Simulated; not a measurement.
# Rb2KF6V, r2SCAN: a self-consistent calculation at fixed positions

Program: an electronic-structure code (development build), plane waves with its own PAW datasets. The cell matches entry 1534153 of the Crystallography Open Database, at 1.006 times its volume per atom.

## Input

Lengths are in Å, energies in eV and positions fractional. Keys for the starting density, mixing and convergence are left out.

```yaml
crystal:
  lattice:
    - [0.0, 4.435668, 4.435668]
    - [4.435668, 0.0, 4.435668]
    - [4.435668, 4.435668, 0.0]
  atoms:
    - { symbol: Rb, position: [0.25, 0.25, 0.25] }
    - { symbol: Rb, position: [0.75, 0.75, 0.75] }
    - { symbol: K, position: [0.5, 0.5, 0.5] }
    - { symbol: F, position: [0.78, 0.22, 0.22] }
    - { symbol: F, position: [0.22, 0.78, 0.22] }
    - { symbol: F, position: [0.22, 0.78, 0.78] }
    - { symbol: F, position: [0.78, 0.22, 0.78] }
    - { symbol: F, position: [0.22, 0.22, 0.78] }
    - { symbol: F, position: [0.78, 0.78, 0.22] }
    - { symbol: V, position: [0.0, 0.0, 0.0] }
kpoints:
  mp_grid: { grid: [4, 4, 4], shift: [0.0, 0.0, 0.0] }
magnetization:
  spin_polarized: false
scf:
  occupations: { method: gaussian, width: 0.017 }
  lower_state_search: "off"
hamiltonian:
  pseudopotentials: { kind: paw }
  xc: r2scan
basis:
  ecutwfc: 500
```

## Result

- Free energy: -15886.8315 eV per cell, -1588.6831 eV per atom (its zero depends on the PAW datasets)
- Energy extrapolated to zero smearing: -15886.8265 eV per cell
- Valence electrons: 82
- k-points at the start of the run: 8
- Spin: not polarised

Electrons near each atom are the smooth valence density's integral over a sphere (radii in Å: Rb 1.40, K 1.40, F 0.96, V 1.40). The spheres may overlap, only waves up to 11 Å⁻¹ are summed, and the values aren't ionic charges.

| Atom | Electrons |
|---|---|
| Rb 1 | 7.44 |
| Rb 2 | 7.44 |
| K 3 | 7.94 |
| F 4 | 6.74 |
| F 5 | 6.74 |
| F 6 | 6.74 |
| F 7 | 6.74 |
| F 8 | 6.74 |
| F 9 | 6.74 |
| V 10 | 12.86 |

Long-wave Fourier components of the smooth valence density, as its integral over the cell times exp(-iG·r), in electrons:

| h k l | d, Å | Re | Im |
|---|---|---|---|
| 0 1 0 | 5.122 | 10.9 | 0.00 |
| 1 0 0 | 5.122 | 10.9 | 0.00 |
| 0 0 1 | 5.122 | 10.9 | 0.00 |
| 1 1 1 | 5.122 | 10.9 | 0.00 |
| 0 1 1 | 4.436 | 18.4 | 0.00 |
| 1 0 1 | 4.436 | 18.4 | 0.00 |
| 1 1 0 | 4.436 | 18.4 | 0.00 |
| 0 1 -1 | 3.136 | 12.8 | 0.00 |
| 1 0 -1 | 3.136 | 12.8 | 0.00 |
| 1 2 1 | 3.136 | 12.8 | 0.00 |
| 1 -1 0 | 3.136 | 12.8 | 0.00 |
| 2 1 1 | 3.136 | 12.8 | 0.00 |
| 1 1 2 | 3.136 | 12.8 | 0.00 |
| 0 2 1 | 2.675 | 1.34 | 0.00 |

This state isn't known to be the ground state.
